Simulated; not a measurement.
# I4F4O8, PBE: a self-consistent calculation at fixed positions

Program: an electronic-structure code (development build), plane waves with its own PAW datasets. The cell is strained, with displaced atoms. It was generated, and needn't be a real material.

## Input

Lengths are in Å, energies in eV and positions fractional. Keys for the starting density, mixing and convergence are left out.

```yaml
crystal:
  lattice:
    - [5.498409, 0.005439, 0.011683]
    - [0.005664, 5.667615, 0.01407]
    - [0.016509, 0.019092, 7.709132]
  atoms:
    - { symbol: I, position: [0.229261, 0.604431, 0.173347] }
    - { symbol: I, position: [0.315422, 0.394139, 0.661791] }
    - { symbol: I, position: [0.683852, 0.893421, 0.826664] }
    - { symbol: I, position: [0.797207, 0.09499, 0.334978] }
    - { symbol: F, position: [0.374362, 0.33967, 0.080454] }
    - { symbol: F, position: [0.136735, 0.677039, 0.576146] }
    - { symbol: F, position: [0.857891, 0.167362, 0.910838] }
    - { symbol: F, position: [0.630162, 0.830396, 0.406242] }
    - { symbol: O, position: [0.926005, 0.440598, 0.243974] }
    - { symbol: O, position: [0.564224, 0.551107, 0.741195] }
    - { symbol: O, position: [0.439079, 0.053716, 0.767273] }
    - { symbol: O, position: [0.078116, 0.936225, 0.253334] }
    - { symbol: O, position: [0.106198, 0.670764, 0.952365] }
    - { symbol: O, position: [0.387161, 0.323798, 0.442118] }
    - { symbol: O, position: [0.615065, 0.830242, 0.065361] }
    - { symbol: O, position: [0.902891, 0.170259, 0.547848] }
kpoints:
  mp_grid: { grid: [4, 3, 3], shift: [0.5, 0.5, 0.5] }
magnetization:
  spin_polarized: false
scf:
  occupations: { method: fermi_dirac }
  lower_state_search: "off"
hamiltonian:
  pseudopotentials: { kind: paw }
  xc: pbe
basis:
  ecutwfc: 420
```

## Result

- Free energy: -37802.1514 eV per cell, -2362.6345 eV per atom (its zero depends on the PAW datasets)
- Energy extrapolated to zero smearing: -37802.1514 eV per cell
- Valence electrons: 144
- k-points at the start of the run: 18
- Spin: not polarised

Electrons near each atom are the smooth valence density's integral over a sphere (radii in Å: I 1.40, F 0.96, O 0.95). The spheres may overlap, only waves up to 11 Å⁻¹ are summed, and the values aren't ionic charges.

| Atom | Electrons |
|---|---|
| I 1 | 15.53 |
| I 2 | 15.92 |
| I 3 | 15.95 |
| I 4 | 15.80 |
| F 5 | 6.76 |
| F 6 | 6.68 |
| F 7 | 6.70 |
| F 8 | 6.77 |
| O 9 | 5.62 |
| O 10 | 5.83 |
| O 11 | 5.90 |
| O 12 | 5.70 |
| O 13 | 5.63 |
| O 14 | 5.72 |
| O 15 | 5.61 |
| O 16 | 5.71 |

Long-wave Fourier components of the smooth valence density, as the integral over the cell of the density times exp(-iG·r), in electrons:

| h k l | d, Å | Re | Im |
|---|---|---|---|
| 0 0 1 | 7.709 | -1.25 | -1.56 |
| 0 1 0 | 5.668 | 0.57 | 1.06 |
| 1 0 0 | 5.498 | -5.57 | -0.45 |
| 0 1 1 | 4.577 | 1.32 | 13.9 |
| 0 1 -1 | 4.556 | -1.79 | 13.1 |
| 1 0 1 | 4.486 | -2.75 | -18.1 |
| 1 0 -1 | 4.467 | -0.58 | 18.9 |
| 1 1 0 | 3.950 | 2.67 | 41.6 |
| 1 -1 0 | 3.942 | 1.05 | 42.9 |
| 0 0 2 | 3.854 | -16.8 | 0.74 |
| 1 1 1 | 3.525 | -5.53 | -15.4 |
| 1 -1 -1 | 3.511 | -8.91 | -12.4 |
| 1 -1 1 | 3.510 | -4.94 | 12.4 |
| 1 1 -1 | 3.506 | -6.15 | 13.4 |

This state isn't known to be the ground state.
